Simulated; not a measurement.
# F6NaVCs2, a composed functional: a self-consistent calculation at fixed positions

Program: an electronic-structure code (development build), plane waves with its own PAW datasets. The cell is a known structure type with other elements put in, at an estimated volume. It was generated, and needn't be a real material.

## Input

Lengths are in Å, energies in eV and positions fractional. Keys for the starting density, mixing and convergence are left out.

```yaml
crystal:
  lattice:
    - [0.0, 4.468025, 4.468025]
    - [4.468025, 0.0, 4.468025]
    - [4.468025, 4.468025, 0.0]
  atoms:
    - { symbol: F, position: [0.785, 0.215, 0.215] }
    - { symbol: F, position: [0.215, 0.785, 0.215] }
    - { symbol: F, position: [0.215, 0.785, 0.785] }
    - { symbol: F, position: [0.785, 0.215, 0.785] }
    - { symbol: F, position: [0.215, 0.215, 0.785] }
    - { symbol: F, position: [0.785, 0.785, 0.215] }
    - { symbol: Na, position: [0.5, 0.5, 0.5] }
    - { symbol: V, position: [0.0, 0.0, 0.0] }
    - { symbol: Cs, position: [0.25, 0.25, 0.25] }
    - { symbol: Cs, position: [0.75, 0.75, 0.75] }
kpoints:
  mp_grid: { grid: [2, 2, 2], shift: [0, 0, 0] }
magnetization:
  spin_polarized: false
scf:
  occupations: { method: methfessel_paxton, width: 0.1964 }
hamiltonian:
  pseudopotentials: { kind: paw }
  xc:
    exchange: pbe
    correlation: pbe
    exx: [{ coeff: 0.21, omega: 0.42 }, { coeff: 0.058 }]
basis:
  ecutwfc: 420
```

## Result

The hybrid ran on the mesh above. Its free energy and density were then corrected to a 4×4×4 mesh, by adding the change that a PBE run showed between the two meshes.

- Free energy: -20606.7339 eV per cell, -2060.6734 eV per atom (its zero depends on the PAW datasets)
- Valence electrons: 82
- k-points at the start of the run: 3
- Spin: not polarised

Electrons near each atom are the smooth valence density's integral over a sphere (radii in Å: F 0.96, Na 1.40, V 1.40, Cs 1.40). The spheres may overlap, only waves up to 11 Å⁻¹ are summed, and the values aren't ionic charges.

| Atom | Electrons |
|---|---|
| F 1 | 6.75 |
| F 2 | 6.75 |
| F 3 | 6.75 |
| F 4 | 6.75 |
| F 5 | 6.75 |
| F 6 | 6.75 |
| Na 7 | 8.15 |
| V 8 | 13.14 |
| Cs 9 | 6.70 |
| Cs 10 | 6.70 |

Long-wave Fourier components of the smooth valence density, as the integral over the cell of the density times exp(-iG·r), in electrons:

| h k l | d, Å | Re | Im |
|---|---|---|---|
| 0 0 1 | 5.159 | 11.5 | 0.00 |
| 0 1 0 | 5.159 | 11.5 | 0.00 |
| 1 0 0 | 5.159 | 11.5 | 0.00 |
| 1 1 1 | 5.159 | 11.5 | 0.00 |
| 0 1 1 | 4.468 | 21.1 | 0.00 |
| 1 0 1 | 4.468 | 21.1 | 0.00 |
| 1 1 0 | 4.468 | 21.1 | 0.00 |
| 1 2 1 | 3.159 | 12.6 | 0.00 |
| 2 1 1 | 3.159 | 12.6 | 0.00 |
| 0 1 -1 | 3.159 | 12.6 | 0.00 |
| 1 0 -1 | 3.159 | 12.6 | 0.00 |
| 1 1 2 | 3.159 | 12.6 | 0.00 |
| 1 -1 0 | 3.159 | 12.6 | 0.00 |
| 0 1 2 | 2.694 | -0.63 | 0.00 |

This state isn't known to be the ground state.
